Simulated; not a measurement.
# Rh2BaSi2, PBE: a self-consistent calculation at fixed positions

Program: an electronic-structure code (development build), plane waves with its own PAW datasets. The cell is a known structure type with other elements put in, then strained and with its atoms displaced. It was generated, and needn't be a real material.

## Input

Lengths are in Å, energies in eV and positions fractional. Keys for the starting density, mixing and convergence are left out.

```yaml
crystal:
  lattice:
    - [0.009766, 4.210803, 0.079816]
    - [4.124598, 0.009766, -0.042983]
    - [2.128939, 1.995607, -6.018038]
  atoms:
    - { symbol: Rh, position: [0.760436, 0.261056, 0.49693] }
    - { symbol: Rh, position: [0.255801, 0.744573, 0.494076] }
    - { symbol: Ba, position: [0.993235, 0.0287, 0.991474] }
    - { symbol: Si, position: [0.331739, 0.350976, 0.350746] }
    - { symbol: Si, position: [0.686559, 0.676944, 0.625588] }
kpoints:
  mp_grid: { grid: [5, 5, 3], shift: [0.5, 0.0, 0.0] }
magnetization:
  spin_polarized: false
scf:
  occupations: { method: fermi_dirac }
  lower_state_search: "off"
hamiltonian:
  pseudopotentials: { kind: paw }
  xc: pbe
basis:
  ecutwfc: 420
```

## Result

- Free energy: -20029.7479 eV per cell, -4005.9496 eV per atom (its zero depends on the PAW datasets)
- Energy extrapolated to zero smearing: -20029.6863 eV per cell
- Valence electrons: 52
- k-points at the start of the run: 38
- Spin: not polarised

Electrons near each atom are the smooth valence density's integral over a sphere (radii in Å: Rh 1.40, Ba 1.40, Si 1.40). The spheres may overlap, only waves up to 11 Å⁻¹ are summed, and the values aren't ionic charges.

| Atom | Electrons |
|---|---|
| Rh 1 | 16.85 |
| Rh 2 | 16.86 |
| Ba 3 | 7.37 |
| Si 4 | 4.21 |
| Si 5 | 4.33 |

Long-wave Fourier components of the smooth valence density, as its integral over the cell times exp(-iG·r), in electrons:

| h k l | d, Å | Re | Im |
|---|---|---|---|
| 0 0 1 | 6.032 | -26.6 | -0.74 |
| 1 0 0 | 4.021 | 3.81 | 0.31 |
| 1 0 1 | 3.928 | 2.90 | 0.48 |
| 0 1 1 | 3.927 | 5.43 | -0.61 |
| 0 1 0 | 3.878 | 1.59 | -0.70 |
| 0 0 2 | 3.016 | 24.3 | 1.50 |
| 1 0 -1 | 2.964 | 5.18 | -0.29 |
| 1 1 1 | 2.953 | -15.7 | 0.42 |
| 1 -1 0 | 2.938 | -15.8 | 1.52 |
| 0 1 2 | 2.909 | 3.47 | -0.18 |
| 1 0 2 | 2.854 | 5.41 | 0.62 |
| 0 1 -1 | 2.850 | 5.64 | -1.04 |
| 1 -1 -1 | 2.685 | 21.0 | -0.70 |
| 1 1 0 | 2.665 | 21.1 | -1.58 |

This state isn't known to be the ground state.
